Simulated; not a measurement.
# NaLi5Sn4, r2SCAN: a self-consistent calculation at fixed positions

Program: an electronic-structure code (development build), plane waves with its own PAW datasets. The cell matches entry 7221391 of the Crystallography Open Database, at 0.974 times its volume per atom.

## Input

Lengths are in Å, energies in eV and positions fractional. Keys for the starting density, mixing and convergence are left out.

```yaml
crystal:
  lattice:
    - [4.669312, 0.0, 0.0]
    - [-2.334656, 4.043743, 0.0]
    - [-2.334656, 1.347914, 10.48199]
  atoms:
    - { symbol: Na, position: [0.499, 0.501, 0.497] }
    - { symbol: Li, position: [0.591, 0.409, 0.773] }
    - { symbol: Li, position: [0.939, 0.061, 0.817] }
    - { symbol: Sn, position: [0.7673, 0.2327, 0.3019] }
    - { symbol: Sn, position: [0.6785, 0.3215, 0.0355] }
    - { symbol: Li, position: [0.855, 0.145, 0.565] }
    - { symbol: Sn, position: [0.2213, 0.7787, 0.6639] }
    - { symbol: Li, position: [0.06, 0.94, 0.18] }
    - { symbol: Sn, position: [0.3137, 0.6863, 0.9411] }
    - { symbol: Li, position: [0.138, 0.862, 0.414] }
kpoints:
  mp_grid: { grid: [5, 5, 2], shift: [0.0, 0.0, 0.5] }
magnetization:
  spin_polarized: false
scf:
  occupations: { method: methfessel_paxton, width: 0.1761 }
  lower_state_search: "off"
hamiltonian:
  pseudopotentials: { kind: paw }
  xc: r2scan
basis:
  ecutwfc: 500
```

## Result

- Free energy: -26670.9923 eV per cell, -2667.0992 eV per atom (its zero depends on the PAW datasets)
- Energy extrapolated to zero smearing: -26670.9911 eV per cell
- Valence electrons: 80
- k-points at the start of the run: 15
- Spin: not polarised

Electrons near each atom are the smooth valence density's integral over a sphere (radii in Å: Na 1.40, Li 1.40, Sn 1.40). The spheres may overlap, only waves up to 11 Å⁻¹ are summed, and the values aren't ionic charges.

| Atom | Electrons |
|---|---|
| Na 1 | 8.36 |
| Li 2 | 2.73 |
| Li 3 | 2.62 |
| Sn 4 | 12.30 |
| Sn 5 | 12.36 |
| Li 6 | 2.76 |
| Sn 7 | 12.40 |
| Li 8 | 2.57 |
| Sn 9 | 12.33 |
| Li 10 | 2.79 |

Long-wave Fourier components of the smooth valence density, as the integral over the cell of the density times exp(-iG·r), in electrons:

| h k l | d, Å | Re | Im |
|---|---|---|---|
| 0 0 1 | 10.482 | 3.21 | 2.95 |
| 0 0 2 | 5.241 | 9.29 | 0.88 |
| 0 1 0 | 4.011 | -7.88 | -1.03 |
| 1 0 0 | 4.011 | -7.88 | 1.03 |
| 1 -1 -1 | 4.011 | -7.87 | -1.03 |
| 1 0 -1 | 3.916 | -21.8 | 3.87 |
| 1 -1 0 | 3.916 | -21.8 | -3.87 |
| 0 1 1 | 3.916 | -21.8 | -3.87 |
| 1 0 1 | 3.596 | 15.4 | 0.39 |
| 1 -1 -2 | 3.596 | 15.4 | -0.39 |
| 0 1 -1 | 3.596 | 15.4 | -0.39 |
| 0 0 3 | 3.494 | 16.3 | 5.88 |
| 0 1 2 | 3.401 | -10.8 | 0.41 |
| 1 0 -2 | 3.401 | -10.8 | -0.41 |

This state isn't known to be the ground state.
